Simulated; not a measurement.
# Tl6Y2, a composed functional: a self-consistent calculation at fixed positions

Program: an electronic-structure code (development build), plane waves with its own PAW datasets. The cell is a known structure type with other elements put in, at an estimated volume. It was generated, and needn't be a real material.

## Input

Lengths are in Å, energies in eV and positions fractional. Keys for the starting density, mixing and convergence are left out.

```yaml
crystal:
  lattice:
    - [3.749055, 5.782188, 0.0]
    - [3.749055, -5.782188, 0.0]
    - [0.0, 0.0, -5.14883]
  atoms:
    - { symbol: Tl, position: [0.8249, 0.1751, 0.75] }
    - { symbol: Tl, position: [0.1751, 0.8249, 0.25] }
    - { symbol: "Y", position: [0.3679, 0.6321, 0.75] }
    - { symbol: "Y", position: [0.6321, 0.3679, 0.25] }
    - { symbol: Tl, position: [0.3079, 0.1179, 0.75] }
    - { symbol: Tl, position: [0.6921, 0.8821, 0.25] }
    - { symbol: Tl, position: [0.1179, 0.3079, 0.25] }
    - { symbol: Tl, position: [0.8821, 0.6921, 0.75] }
kpoints:
  mp_grid: { grid: [3, 3, 4], shift: [0.5, 0.5, 0.5] }
magnetization:
  spin_polarized: false
scf:
  occupations: { method: fermi_dirac }
  lower_state_search: "off"
hamiltonian:
  pseudopotentials: { kind: paw }
  xc: { exchange: r2scan, correlation: pbesol }
basis:
  ecutwfc: 500
```

## Result

- Free energy: -76572.2873 eV per cell, -9571.5359 eV per atom (its zero depends on the PAW datasets)
- Energy extrapolated to zero smearing: -76572.2006 eV per cell
- Valence electrons: 100
- k-points at the start of the run: 8
- Spin: not polarised

Electrons near each atom are the smooth valence density's integral over a sphere (radii in Å: Tl 1.40, Y 1.40). The spheres may overlap, only waves up to 11 Å⁻¹ are summed, and the values aren't ionic charges.

| Atom | Electrons |
|---|---|
| Tl 1 | 11.33 |
| Tl 2 | 11.33 |
| Y 3 | 8.72 |
| Y 4 | 8.72 |
| Tl 5 | 11.34 |
| Tl 6 | 11.34 |
| Tl 7 | 11.34 |
| Tl 8 | 11.34 |

Long-wave Fourier components of the smooth valence density, as its integral over the cell times exp(-iG·r), in electrons:

| h k l | d, Å | Re | Im |
|---|---|---|---|
| 0 1 0 | 6.291 | 6.49 | 0.00 |
| 1 0 0 | 6.291 | 6.49 | 0.00 |
| 1 -1 0 | 5.782 | 1.72 | 0.00 |
| 0 1 1 | 3.985 | 1.31 | 0.00 |
| 0 1 -1 | 3.985 | -1.31 | 0.00 |
| 1 0 1 | 3.985 | -1.31 | 0.00 |
| 1 0 -1 | 3.985 | 1.31 | 0.00 |
| 1 -1 1 | 3.845 | 5.21 | 0.00 |
| 1 -1 -1 | 3.845 | -5.21 | 0.00 |
| 1 1 0 | 3.749 | -0.53 | 0.00 |
| 1 -2 0 | 3.428 | -7.91 | 0.00 |
| 2 -1 0 | 3.428 | -7.91 | 0.00 |
| 0 2 0 | 3.146 | -19.1 | 0.00 |
| 2 0 0 | 3.146 | -19.1 | 0.00 |

This state isn't known to be the ground state.
